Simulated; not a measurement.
# N4K, PBEsol: a self-consistent calculation at fixed positions

Program: an electronic-structure code (development build), plane waves with its own PAW datasets. The system is an isolated atom, molecule or cluster in a periodic box.

## Input

Lengths are in Å, energies in eV and positions fractional. Keys for the starting density, mixing and convergence are left out.

```yaml
crystal:
  lattice:
    - [15.360559, 0.0, 0.0]
    - [0.0, 13.07084, 0.0]
    - [0.0, 0.0, 14.229275]
  atoms:
    - { symbol: "N", position: [0.331768843, 0.389887339, 0.558242396] }
    - { symbol: K, position: [0.480408387, 0.557086506, 0.537420902] }
    - { symbol: "N", position: [0.668231157, 0.610112661, 0.485772015] }
    - { symbol: "N", position: [0.543167003, 0.391462953, 0.641854201] }
    - { symbol: "N", position: [0.518530028, 0.464735374, 0.358145799] }
kpoints:
  mp_grid: { grid: [1, 1, 1], shift: [0.0, 0.0, 0.0] }
magnetization:
  spin_polarized: false
scf:
  occupations: { method: fermi_dirac, width: 0.0142 }
  lower_state_search: "off"
hamiltonian:
  pseudopotentials: { kind: paw }
  xc: pbesol
basis:
  ecutwfc: 420
```

## Result

- Free energy: -3001.2089 eV per cell, -600.2418 eV per atom (its zero depends on the PAW datasets)
- Energy extrapolated to zero smearing: -3001.1732 eV per cell
- Valence electrons: 29
- k-points at the start of the run: 1
- Spin: not polarised

Electrons near each atom are the smooth valence density's integral over a sphere (radii in Å: N 1.02, K 1.40). The spheres may overlap, only waves up to 11 Å⁻¹ are summed, and the values aren't ionic charges.

| Atom | Electrons |
|---|---|
| N 1 | 4.03 |
| K 2 | 7.80 |
| N 3 | 4.03 |
| N 4 | 4.04 |
| N 5 | 4.04 |

Long-wave Fourier components of the smooth valence density, as its integral over the cell times exp(-iG·r), in electrons:

| h k l | d, Å | Re | Im |
|---|---|---|---|
| 1 0 0 | 15.361 | -23.0 | 0.96 |
| 0 0 1 | 14.229 | -24.0 | 3.24 |
| 0 1 0 | 13.071 | -24.1 | -1.46 |
| 1 0 1 | 10.439 | 20.1 | -2.91 |
| 1 0 -1 | 10.439 | 16.9 | 1.85 |
| 1 1 0 | 9.955 | 15.4 | 0.64 |
| 1 -1 0 | 9.955 | 23.7 | -2.01 |
| 0 1 1 | 9.626 | 22.2 | -2.22 |
| 0 1 -1 | 9.626 | 17.6 | 1.74 |
| 1 1 1 | 8.157 | -14.3 | 1.76 |
| 1 1 -1 | 8.157 | -8.68 | -0.72 |
| 1 -1 1 | 8.157 | -19.8 | 1.58 |
| 1 -1 -1 | 8.157 | -20.2 | -1.33 |
| 2 0 0 | 7.680 | 11.3 | -1.71 |

This state isn't known to be the ground state.
